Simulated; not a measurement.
# CuVO2, a composed functional: a self-consistent calculation at fixed positions

Program: an electronic-structure code (development build), plane waves with its own PAW datasets. The cell is a known structure type with other elements put in, at an estimated volume. It was generated, and needn't be a real material.

## Input

Lengths are in Å, energies in eV and positions fractional. Keys for the starting density, mixing and convergence are left out.

```yaml
crystal:
  lattice:
    - [0.70345278, -2.85318746, 0.0]
    - [0.70345278, -1.33987316, -2.51901364]
    - [5.43451975, 2.85318746, 0.0]
  atoms:
    - { symbol: Cu, position: [0.0, 0.0, 0.0] }
    - { symbol: V, position: [0.0, 0.5, 0.5] }
    - { symbol: O, position: [0.222, 0.889, 0.333] }
    - { symbol: O, position: [0.778, 0.111, 0.667] }
kpoints:
  mp_grid: { grid: [7, 7, 3], shift: [0.5, 0.0, 0.0] }
magnetization:
  spin_polarized: false
scf:
  occupations: { method: methfessel_paxton, width: 0.0965 }
  lower_state_search: "off"
hamiltonian:
  pseudopotentials: { kind: paw }
  xc: { exchange: slater, correlation: pbe }
basis:
  ecutwfc: 420
```

## Result

- Free energy: -10455.9617 eV per cell, -2613.9904 eV per atom (its zero depends on the PAW datasets)
- Energy extrapolated to zero smearing: -10455.9621 eV per cell
- Valence electrons: 44
- k-points at the start of the run: 44
- Spin: not polarised

Electrons near each atom are the smooth valence density's integral over a sphere (radii in Å: Cu 1.40, V 1.40, O 0.95). The spheres may overlap, only waves up to 11 Å⁻¹ are summed, and the values aren't ionic charges.

| Atom | Electrons |
|---|---|
| Cu 1 | 18.50 |
| V 2 | 13.30 |
| O 3 | 5.69 |
| O 4 | 5.69 |

Long-wave Fourier components of the smooth valence density, as its integral over the cell times exp(-iG·r), in electrons:

| h k l | d, Å | Re | Im |
|---|---|---|---|
| 0 0 1 | 5.899 | 0.76 | 0.00 |
| 0 0 2 | 2.949 | 18.2 | 0.00 |
| 0 1 0 | 2.519 | 11.9 | 0.00 |
| 1 1 0 | 2.519 | 11.9 | 0.00 |
| 1 0 -1 | 2.519 | 11.9 | 0.00 |
| 0 1 1 | 2.446 | 21.3 | 0.00 |
| 1 0 0 | 2.446 | 21.3 | 0.00 |
| 1 1 -1 | 2.446 | 21.3 | 0.00 |
| 0 1 -1 | 2.206 | 12.2 | 0.00 |
| 1 1 1 | 2.206 | 12.2 | 0.00 |
| 1 0 -2 | 2.206 | 12.2 | 0.00 |
| 0 1 2 | 2.066 | -0.04 | 0.00 |
| 1 0 1 | 2.066 | -0.03 | 0.00 |
| 1 1 -2 | 2.066 | -0.04 | 0.00 |

This state isn't known to be the ground state.
